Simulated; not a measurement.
# Pt2DySi2, PBE: a self-consistent calculation at fixed positions

Program: an electronic-structure code (development build), plane waves with its own PAW datasets. The cell is strained, with displaced atoms. It was generated, and needn't be a real material.

## Input

Lengths are in Å, energies in eV and positions fractional. Keys for the starting density, mixing and convergence are left out.

```yaml
crystal:
  lattice:
    - [0.016116, 4.152068, -0.061387]
    - [3.984422, 0.016116, -0.035618]
    - [2.042347, 2.156612, -4.973831]
  atoms:
    - { symbol: Pt, position: [0.721157, 0.200024, 0.515311] }
    - { symbol: Pt, position: [0.250783, 0.738346, 0.477899] }
    - { symbol: Dy, position: [0.962788, 0.026185, 0.016965] }
    - { symbol: Si, position: [0.408867, 0.364426, 0.250258] }
    - { symbol: Si, position: [0.621542, 0.601745, 0.732411] }
kpoints:
  mp_grid: { grid: [5, 5, 4], shift: [0.5, 0.0, 0.5] }
magnetization:
  spin_polarized: false
scf:
  occupations: { method: fermi_dirac }
  lower_state_search: "off"
hamiltonian:
  pseudopotentials: { kind: paw }
  xc: pbe
basis:
  ecutwfc: 420
```

## Result

- Free energy: -36923.2347 eV per cell, -7384.6469 eV per atom (its zero depends on the PAW datasets)
- Energy extrapolated to zero smearing: -36922.8378 eV per cell
- Valence electrons: 64
- k-points at the start of the run: 50
- Spin: not polarised

Electrons near each atom are the smooth valence density's integral over a sphere (radii in Å: Pt 1.40, Dy 1.40, Si 1.40). The spheres may overlap, only waves up to 11 Å⁻¹ are summed, and the values aren't ionic charges.

| Atom | Electrons |
|---|---|
| Pt 1 | 17.52 |
| Pt 2 | 17.48 |
| Dy 3 | 17.98 |
| Si 4 | 4.19 |
| Si 5 | 4.21 |

Long-wave Fourier components of the smooth valence density, as its integral over the cell times exp(-iG·r), in electrons:

| h k l | d, Å | Re | Im |
|---|---|---|---|
| 0 0 1 | 4.923 | -13.2 | -2.40 |
| 1 0 1 | 3.866 | 11.9 | 1.92 |
| 1 0 0 | 3.785 | 8.95 | 3.48 |
| 0 1 1 | 3.716 | 11.7 | -4.30 |
| 0 1 0 | 3.671 | 14.7 | -2.07 |
| 1 1 1 | 2.885 | -5.74 | -6.64 |
| 1 -1 0 | 2.863 | -7.62 | 6.55 |
| 1 0 2 | 2.612 | 15.2 | 0.60 |
| 0 1 2 | 2.555 | 9.24 | -4.43 |
| 1 0 -1 | 2.538 | 15.0 | 3.84 |
| 1 1 2 | 2.526 | 27.7 | 4.17 |
| 0 1 -1 | 2.512 | 7.57 | -1.34 |
| 1 -1 1 | 2.484 | 27.6 | 1.67 |
| 1 -1 -1 | 2.467 | 26.7 | 2.98 |

This state isn't known to be the ground state.
